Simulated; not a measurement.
# Sr4Pd4Ge2, r2SCAN: a self-consistent calculation at fixed positions

Program: an electronic-structure code (development build), plane waves with its own PAW datasets. The cell is a known structure type with other elements put in, then strained and with its atoms displaced. It was generated, and needn't be a real material.

## Input

Lengths are in Å, energies in eV and positions fractional. Keys for the starting density, mixing and convergence are left out.

```yaml
crystal:
  lattice:
    - [-0.024149, 5.90647, -0.04115]
    - [5.280042, -2.974217, 0.035743]
    - [1.950181, 0.047168, -7.88183]
  atoms:
    - { symbol: Sr, position: [0.549435, 0.68707, 0.649641] }
    - { symbol: Sr, position: [0.837447, 0.292314, 0.861441] }
    - { symbol: Sr, position: [0.53401, 0.292189, 0.349814] }
    - { symbol: Sr, position: [0.217268, 0.707392, 0.14724] }
    - { symbol: Pd, position: [0.2295, 0.259493, 0.989252] }
    - { symbol: Pd, position: [0.989018, 0.753586, 0.5069] }
    - { symbol: Pd, position: [0.704277, 0.737238, 0.014622] }
    - { symbol: Pd, position: [0.025319, 0.287, 0.497993] }
    - { symbol: Ge, position: [0.130477, 0.999441, 0.761364] }
    - { symbol: Ge, position: [0.903644, 0.985026, 0.243699] }
kpoints:
  mp_grid: { grid: [4, 4, 3], shift: [0.5, 0.5, 0.5] }
magnetization:
  spin_polarized: false
scf:
  occupations: { method: fermi_dirac, width: 0.1064 }
  lower_state_search: "off"
hamiltonian:
  pseudopotentials: { kind: paw }
  xc: r2scan
basis:
  ecutwfc: 500
```

## Result

- Free energy: -50775.3744 eV per cell, -5077.5374 eV per atom (its zero depends on the PAW datasets)
- Energy extrapolated to zero smearing: -50775.2929 eV per cell
- Valence electrons: 140
- k-points at the start of the run: 24
- Spin: not polarised

Electrons near each atom are the smooth valence density's integral over a sphere (radii in Å: Sr 1.40, Pd 1.40, Ge 1.40). The spheres may overlap, only waves up to 11 Å⁻¹ are summed, and the values aren't ionic charges.

| Atom | Electrons |
|---|---|
| Sr 1 | 8.12 |
| Sr 2 | 8.13 |
| Sr 3 | 8.04 |
| Sr 4 | 8.07 |
| Pd 5 | 17.44 |
| Pd 6 | 17.39 |
| Pd 7 | 17.35 |
| Pd 8 | 17.25 |
| Ge 9 | 12.90 |
| Ge 10 | 13.03 |

Long-wave Fourier components of the smooth valence density, as its integral over the cell times exp(-iG·r), in electrons:

| h k l | d, Å | Re | Im |
|---|---|---|---|
| 0 0 1 | 7.887 | 1.96 | -0.19 |
| 1 -1 0 | 5.140 | 40.4 | 3.98 |
| 0 1 0 | 5.117 | 10.2 | 1.29 |
| 1 0 0 | 5.091 | 37.8 | -1.01 |
| 0 1 1 | 4.851 | 5.29 | -0.99 |
| 1 0 1 | 4.556 | -12.9 | -0.83 |
| 1 -1 -1 | 4.534 | 14.2 | 6.69 |
| 1 -1 1 | 4.110 | 23.2 | 8.34 |
| 1 0 -1 | 4.044 | -27.0 | -2.65 |
| 0 0 2 | 3.943 | 26.7 | -0.66 |
| 0 1 -1 | 3.892 | 0.19 | -0.09 |
| 0 1 2 | 3.559 | 2.11 | -0.02 |
| 1 0 2 | 3.335 | 6.84 | 1.81 |
| 1 -1 -2 | 3.304 | 2.12 | 10.8 |

This state isn't known to be the ground state.
